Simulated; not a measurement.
# YbP2Ni2, PBE: a self-consistent calculation at fixed positions

Program: an electronic-structure code (development build), plane waves with its own PAW datasets. The cell is strained, with displaced atoms. It was generated, and needn't be a real material.

## Input

Lengths are in Å, energies in eV and positions fractional. Keys for the starting density, mixing and convergence are left out.

```yaml
crystal:
  lattice:
    - [-0.02134, 3.837455, -0.000278]
    - [3.80797, -0.02134, -4.8e-05]
    - [1.893373, 1.908396, -4.599279]
  atoms:
    - { symbol: Yb, position: [0.043276, 0.981982, 0.996897] }
    - { symbol: P, position: [0.344925, 0.438879, 0.253124] }
    - { symbol: P, position: [0.62033, 0.634529, 0.716466] }
    - { symbol: Ni, position: [0.809409, 0.241499, 0.469472] }
    - { symbol: Ni, position: [0.263279, 0.83436, 0.449055] }
kpoints:
  mp_grid: { grid: [5, 5, 4], shift: [0.0, 0.5, 0.0] }
magnetization:
  spin_polarized: false
scf:
  occupations: { method: cold, width: 0.2382 }
  lower_state_search: "off"
hamiltonian:
  pseudopotentials: { kind: paw }
  xc: pbe
basis:
  ecutwfc: 420
```

## Result

- Free energy: -26988.9579 eV per cell, -5397.7916 eV per atom (its zero depends on the PAW datasets)
- Energy extrapolated to zero smearing: -26989.0617 eV per cell
- Valence electrons: 70
- k-points at the start of the run: 51
- Spin: not polarised

Electrons near each atom are the smooth valence density's integral over a sphere (radii in Å: Yb 1.40, P 1.39, Ni 1.38). The spheres may overlap, only waves up to 11 Å⁻¹ are summed, and the values aren't ionic charges.

| Atom | Electrons |
|---|---|
| Yb 1 | 22.28 |
| P 2 | 5.74 |
| P 3 | 5.03 |
| Ni 4 | 18.59 |
| Ni 5 | 18.54 |

Long-wave Fourier components of the smooth valence density, as its integral over the cell times exp(-iG·r), in electrons:

| h k l | d, Å | Re | Im |
|---|---|---|---|
| 0 0 1 | 4.599 | -11.3 | -7.72 |
| 1 0 1 | 3.542 | 8.10 | -5.38 |
| 1 0 0 | 3.541 | 18.4 | -6.18 |
| 0 1 1 | 3.518 | 8.94 | 2.59 |
| 0 1 0 | 3.518 | 22.2 | 0.96 |
| 1 -1 0 | 2.718 | -6.69 | -5.08 |
| 1 1 1 | 2.688 | -7.33 | 3.22 |
| 1 0 2 | 2.396 | 21.3 | -0.97 |
| 1 0 -1 | 2.395 | 13.3 | -3.07 |
| 0 1 2 | 2.388 | 19.3 | 3.10 |
| 0 1 -1 | 2.388 | 7.73 | 4.91 |
| 1 -1 1 | 2.340 | 33.0 | 0.60 |
| 1 -1 -1 | 2.340 | 33.3 | -11.0 |
| 1 1 2 | 2.321 | 36.5 | -0.64 |

This state isn't known to be the ground state.
